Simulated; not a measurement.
# B2Si4Li4, LDA: a self-consistent calculation at fixed positions

Program: an electronic-structure code (development build), plane waves with its own PAW datasets. The cell is a known structure type with other elements put in, at an estimated volume. It was generated, and needn't be a real material.

## Input

Lengths are in Å, energies in eV and positions fractional. Keys for the starting density, mixing and convergence are left out.

```yaml
crystal:
  lattice:
    - [4.653297, 0.0, 0.0]
    - [0.0, 4.653297, 0.0]
    - [0.0, 0.0, 7.988596]
  atoms:
    - { symbol: B, position: [0.0, 0.5, 0.2184] }
    - { symbol: B, position: [0.5, 0.0, 0.7816] }
    - { symbol: Si, position: [0.2424, 0.5, 0.0501] }
    - { symbol: Si, position: [0.5, 0.7576, 0.9499] }
    - { symbol: Si, position: [0.7576, 0.5, 0.0501] }
    - { symbol: Si, position: [0.5, 0.2424, 0.9499] }
    - { symbol: Li, position: [0.0, 0.0, 0.5] }
    - { symbol: Li, position: [0.5, 0.5, 0.5] }
    - { symbol: Li, position: [0.5, 0.0, 0.2113] }
    - { symbol: Li, position: [0.0, 0.5, 0.7887] }
kpoints:
  mp_grid: { grid: [4, 4, 3], shift: [0.5, 0.5, 0.0] }
magnetization:
  spin_polarized: false
scf:
  occupations: { method: gaussian, width: 0.0389 }
  lower_state_search: "off"
hamiltonian:
  pseudopotentials: { kind: paw }
  xc: lda
basis:
  ecutwfc: 420
```

## Result

- Free energy: -3526.2825 eV per cell, -352.6282 eV per atom (its zero depends on the PAW datasets)
- Energy extrapolated to zero smearing: -3526.2825 eV per cell
- Valence electrons: 34
- k-points at the start of the run: 6
- Spin: not polarised

Electrons near each atom are the smooth valence density's integral over a sphere (radii in Å: B 1.15, Si 1.40, Li 1.40). The spheres may overlap, only waves up to 11 Å⁻¹ are summed, and the values aren't ionic charges.

| Atom | Electrons |
|---|---|
| B 1 | 3.04 |
| B 2 | 3.04 |
| Si 3 | 5.11 |
| Si 4 | 5.11 |
| Si 5 | 5.11 |
| Si 6 | 5.11 |
| Li 7 | 2.32 |
| Li 8 | 2.30 |
| Li 9 | 2.76 |
| Li 10 | 2.76 |

Long-wave Fourier components of the smooth valence density, as its integral over the cell times exp(-iG·r), in electrons:

| h k l | d, Å | Re | Im |
|---|---|---|---|
| 0 0 1 | 7.989 | 9.95 | 0.00 |
| 0 1 0 | 4.653 | -4.63 | 0.00 |
| 1 0 0 | 4.653 | -4.63 | 0.00 |
| 0 1 1 | 4.021 | -3.77 | 1.30 |
| 0 1 -1 | 4.021 | -3.77 | -1.30 |
| 1 0 1 | 4.021 | -3.77 | -1.30 |
| 1 0 -1 | 4.021 | -3.77 | 1.30 |
| 0 0 2 | 3.994 | 3.36 | 0.00 |
| 1 1 0 | 3.290 | -3.58 | 0.00 |
| 1 -1 0 | 3.290 | -3.58 | 0.00 |
| 1 1 1 | 3.042 | -5.23 | 0.00 |
| 1 1 -1 | 3.042 | -5.23 | 0.00 |
| 1 -1 1 | 3.042 | -5.23 | 0.00 |
| 1 -1 -1 | 3.042 | -5.23 | 0.00 |

This state isn't known to be the ground state.
